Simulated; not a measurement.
# Cr2Sb2, PBE: a self-consistent calculation at fixed positions

Program: an electronic-structure code (development build), plane waves with its own PAW datasets. The cell matches entry 9008889 of the Crystallography Open Database, at 1.027 times its volume per atom.

## Input

Lengths are in Å, energies in eV and positions fractional. Keys for the starting density, mixing and convergence are left out.

```yaml
crystal:
  lattice:
    - [2.072228, 3.589201, 0.0]
    - [-2.072228, 3.589201, 0.0]
    - [0.0, 0.0, 5.488276]
  atoms:
    - { symbol: Cr, position: [0.0, 0.0, 0.0] }
    - { symbol: Cr, position: [0.0, 0.0, 0.5] }
    - { symbol: Sb, position: [0.33333, 0.33334, 0.25] }
    - { symbol: Sb, position: [0.66666, 0.66667, 0.75] }
kpoints:
  mp_grid: { grid: [5, 5, 4], shift: [0.0, 0.0, 0.0] }
magnetization:
  spin_polarized: false
scf:
  occupations: { method: gaussian, width: 0.0136 }
  lower_state_search: "off"
hamiltonian:
  pseudopotentials: { kind: paw }
  xc: pbe
basis:
  ecutwfc: 420
```

## Result

- Free energy: -19722.8220 eV per cell, -4930.7055 eV per atom (its zero depends on the PAW datasets)
- Energy extrapolated to zero smearing: -19722.8214 eV per cell
- Valence electrons: 58
- k-points at the start of the run: 15
- Spin: not polarised

Electrons near each atom are the smooth valence density's integral over a sphere (radii in Å: Cr 1.40, Sb 1.40). The spheres may overlap, only waves up to 11 Å⁻¹ are summed, and the values aren't ionic charges.

| Atom | Electrons |
|---|---|
| Cr 1 | 13.33 |
| Cr 2 | 13.33 |
| Sb 3 | 13.20 |
| Sb 4 | 13.20 |

Long-wave Fourier components of the smooth valence density, as its integral over the cell times exp(-iG·r), in electrons:

| h k l | d, Å | Re | Im |
|---|---|---|---|
| 0 1 0 | 3.589 | 10.7 | 0.00 |
| 1 0 0 | 3.589 | 10.7 | 0.00 |
| 1 1 0 | 3.589 | 10.7 | 0.00 |
| 0 1 1 | 3.004 | -15.3 | 0.00 |
| 0 1 -1 | 3.004 | 15.3 | 0.00 |
| 1 0 1 | 3.004 | -15.3 | 0.00 |
| 1 0 -1 | 3.004 | 15.3 | 0.00 |
| 1 1 1 | 3.004 | 15.3 | 0.00 |
| 1 1 -1 | 3.004 | -15.3 | 0.00 |
| 0 0 2 | 2.744 | 1.03 | 0.00 |
| 0 1 2 | 2.180 | 20.8 | 0.00 |
| 0 1 -2 | 2.180 | 20.8 | 0.00 |
| 1 0 2 | 2.180 | 20.8 | 0.00 |
| 1 0 -2 | 2.180 | 20.8 | 0.00 |

This state isn't known to be the ground state.
